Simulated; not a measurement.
# S4AgAl2, r2SCAN: a self-consistent calculation at fixed positions

Program: an electronic-structure code (development build), plane waves with its own PAW datasets. The cell is a crystal's, with a point defect. It was generated, and needn't be a real material.

## Input

Lengths are in Å, energies in eV and positions fractional. Keys for the starting density, mixing and convergence are left out.

```yaml
crystal:
  lattice:
    - [-0.046458, 5.421792, 0.037783]
    - [5.474305, -0.046458, 0.004678]
    - [2.709585, 2.652627, -5.047352]
  atoms:
    - { symbol: S, position: [0.392511, 0.362583, 0.711254] }
    - { symbol: S, position: [0.586987, 0.122802, 0.274363] }
    - { symbol: S, position: [0.916339, 0.917148, 0.716378] }
    - { symbol: S, position: [0.115187, 0.655879, 0.230525] }
    - { symbol: Ag, position: [0.495016, 0.522218, 0.031905] }
    - { symbol: Al, position: [0.741174, 0.225286, 0.487467] }
    - { symbol: Al, position: [0.960426, 0.922638, 0.038663] }
kpoints:
  mp_grid: { grid: [4, 4, 4], shift: [0.5, 0.5, 0.0] }
magnetization:
  spin_polarized: false
scf:
  occupations: { method: fermi_dirac }
  lower_state_search: "off"
hamiltonian:
  pseudopotentials: { kind: paw }
  xc: r2scan
basis:
  ecutwfc: 500
```

## Result

- Free energy: -12311.5919 eV per cell, -1758.7988 eV per atom (its zero depends on the PAW datasets)
- Energy extrapolated to zero smearing: -12311.5152 eV per cell
- Valence electrons: 49
- k-points at the start of the run: 32
- Spin: not polarised

Electrons near each atom are the smooth valence density's integral over a sphere (radii in Å: S 1.32, Ag 1.40, Al 1.40). The spheres may overlap, only waves up to 11 Å⁻¹ are summed, and the values aren't ionic charges.

| Atom | Electrons |
|---|---|
| S 1 | 5.29 |
| S 2 | 5.53 |
| S 3 | 5.51 |
| S 4 | 5.70 |
| Ag 5 | 18.28 |
| Al 6 | 2.62 |
| Al 7 | 2.68 |

Long-wave Fourier components of the smooth valence density, as its integral over the cell times exp(-iG·r), in electrons:

| h k l | d, Å | Re | Im |
|---|---|---|---|
| 0 0 1 | 5.068 | 13.6 | -3.77 |
| 0 1 0 | 4.820 | -12.6 | 0.93 |
| 0 1 1 | 4.812 | -13.1 | 8.60 |
| 1 0 0 | 4.808 | -14.7 | 0.08 |
| 1 0 1 | 4.753 | -13.1 | 1.59 |
| 1 -1 0 | 3.885 | 14.4 | -0.21 |
| 1 1 1 | 3.819 | 14.0 | -3.59 |
| 1 -1 -1 | 3.096 | 12.7 | -6.09 |
| 1 -1 1 | 3.071 | 11.7 | 10.1 |
| 1 1 0 | 3.067 | 14.8 | 9.71 |
| 1 1 2 | 3.034 | 13.0 | -16.4 |
| 1 0 -1 | 2.885 | -10.8 | -3.74 |
| 0 1 -1 | 2.878 | -13.5 | 0.36 |
| 0 1 2 | 2.873 | -10.3 | 7.03 |

This state isn't known to be the ground state.
